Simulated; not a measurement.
# PbF6Ti, r2SCAN: a self-consistent calculation at fixed positions

Program: an electronic-structure code (development build), plane waves with its own PAW datasets. The cell is a known structure type with other elements put in, at an estimated volume. It was generated, and needn't be a real material.

## Input

Lengths are in Å, energies in eV and positions fractional. Keys for the starting density, mixing and convergence are left out.

```yaml
crystal:
  lattice:
    - [2.63209391, 4.55891779, 0.0]
    - [-2.63209391, 4.55891779, 0.0]
    - [0.0, -3.03927516, 4.76572707]
  atoms:
    - { symbol: Pb, position: [0.5, 0.5, 0.5] }
    - { symbol: F, position: [0.239, 0.619, 0.76] }
    - { symbol: F, position: [0.902, 0.239, 0.76] }
    - { symbol: F, position: [0.619, 0.902, 0.76] }
    - { symbol: F, position: [0.761, 0.381, 0.24] }
    - { symbol: F, position: [0.098, 0.761, 0.24] }
    - { symbol: F, position: [0.381, 0.098, 0.24] }
    - { symbol: Ti, position: [0.0, 0.0, 0.0] }
kpoints:
  mp_grid: { grid: [4, 4, 4], shift: [0.0, 0.0, 0.0] }
magnetization:
  spin_polarized: false
scf:
  occupations: { method: fermi_dirac }
  lower_state_search: "off"
hamiltonian:
  pseudopotentials: { kind: paw }
  xc: r2scan
basis:
  ecutwfc: 500
```

## Result

- Free energy: -19289.5986 eV per cell, -2411.1998 eV per atom (its zero depends on the PAW datasets)
- Energy extrapolated to zero smearing: -19289.5793 eV per cell
- Valence electrons: 68
- k-points at the start of the run: 14
- Spin: not polarised

Electrons near each atom are the smooth valence density's integral over a sphere (radii in Å: Pb 1.40, F 0.96, Ti 1.40). The spheres may overlap, only waves up to 11 Å⁻¹ are summed, and the values aren't ionic charges.

| Atom | Electrons |
|---|---|
| Pb 1 | 12.22 |
| F 2 | 6.75 |
| F 3 | 6.75 |
| F 4 | 6.75 |
| F 5 | 6.75 |
| F 6 | 6.75 |
| F 7 | 6.75 |
| Ti 8 | 11.21 |

Long-wave Fourier components of the smooth valence density, as its integral over the cell times exp(-iG·r), in electrons:

| h k l | d, Å | Re | Im |
|---|---|---|---|
| 0 0 1 | 4.766 | 1.20 | 0.00 |
| 1 0 0 | 4.343 | 0.80 | 0.00 |
| 0 1 0 | 4.343 | 0.80 | 0.00 |
| 1 1 -1 | 4.343 | 0.80 | 0.00 |
| 1 0 -1 | 3.844 | 20.6 | 0.00 |
| 0 1 -1 | 3.844 | 20.6 | 0.00 |
| 1 1 0 | 3.844 | 20.6 | 0.00 |
| 1 1 -2 | 2.813 | 11.1 | 0.00 |
| 0 1 1 | 2.813 | 11.1 | 0.00 |
| 1 0 1 | 2.813 | 11.1 | 0.00 |
| 1 -1 0 | 2.632 | -1.87 | 0.00 |
| 1 2 -1 | 2.632 | -1.87 | 0.00 |
| 2 1 -1 | 2.632 | -1.87 | 0.00 |
| 0 1 -2 | 2.422 | -1.14 | 0.00 |

This state isn't known to be the ground state.
